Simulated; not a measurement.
# Sr2CuO3, HSE06: a self-consistent calculation at fixed positions

Program: an electronic-structure code (development build), plane waves with its own PAW datasets. The cell is strained, with displaced atoms. It was generated, and needn't be a real material.

## Input

Lengths are in Å, energies in eV and positions fractional. Keys for the starting density, mixing and convergence are left out.

```yaml
crystal:
  lattice:
    - [0.091381, 0.021269, 3.266142]
    - [0.049373, -4.004408, -0.023875]
    - [6.131705, 1.911502, -1.454787]
  atoms:
    - { symbol: Sr, position: [0.358905, 0.857808, 0.706423], spin: 0.0 }
    - { symbol: Sr, position: [0.649026, 0.137733, 0.291107], spin: 0.0 }
    - { symbol: Cu, position: [0.99265, 0.485887, 0.984631], spin: 0.7 }
    - { symbol: O, position: [0.160007, 0.657837, 0.30194], spin: 0.0 }
    - { symbol: O, position: [0.846005, 0.340322, 0.69096], spin: 0.0 }
    - { symbol: O, position: [0.99966, 0.00224, 0.003417], spin: 0.0 }
  symmetry: { detect: false, time_reversal: true }
kpoints:
  mp_grid: { grid: [6, 5, 3], shift: [0, 0, 0] }
magnetization:
  spin_polarized: true
scf:
  occupations: { method: fermi_dirac }
hamiltonian:
  pseudopotentials: { kind: paw }
  xc: hse06
basis:
  ecutwfc: 420
```

## Result

- Free energy: -15423.9240 eV per cell, -2570.6540 eV per atom (its zero depends on the PAW datasets)
- Energy extrapolated to zero smearing: -15423.9239 eV per cell
- Valence electrons: 57
- k-points at the start of the run: 46
- Spin: collinear
- Total spin moment of the cell: about 1.0 μB

Electrons near each atom are the smooth valence density's integral over a sphere (radii in Å: Sr 1.40, Cu 1.40, O 0.95). The spheres may overlap, only waves up to 11 Å⁻¹ are summed, and the values aren't ionic charges. The spin moments are the program's own, from other spheres that don't overlap.

| Atom | Electrons | Spin moment, μB |
|---|---|---|
| Sr 1 | 8.22 | 0.00 |
| Sr 2 | 8.22 | 0.00 |
| Cu 3 | 19.21 | 0.67 |
| O 4 | 5.70 | 0.08 |
| O 5 | 5.75 | 0.07 |
| O 6 | 5.78 | 0.16 |

Long-wave Fourier components of the smooth valence density, as its integral over the cell times exp(-iG·r), in electrons:

| h k l | d, Å | Re | Im |
|---|---|---|---|
| 0 0 1 | 6.194 | 15.1 | 1.41 |
| 0 1 0 | 3.838 | -8.53 | -1.40 |
| 0 1 -1 | 3.781 | -9.98 | 0.30 |
| 1 0 0 | 3.198 | 18.7 | 0.75 |
| 1 0 -1 | 3.113 | 19.1 | -0.67 |
| 0 0 2 | 3.097 | 3.32 | 2.19 |
| 0 1 1 | 2.912 | -8.86 | -2.72 |
| 0 1 -2 | 2.838 | -9.30 | 1.28 |
| 1 0 1 | 2.631 | 16.8 | 1.71 |
| 1 -1 0 | 2.546 | -24.9 | 1.12 |
| 1 1 -1 | 2.512 | -24.5 | -0.05 |
| 1 0 -2 | 2.494 | 16.2 | -1.55 |
| 1 1 0 | 2.377 | -4.38 | -1.83 |
| 1 -1 1 | 2.377 | -4.51 | -0.79 |

This state isn't known to be the ground state.
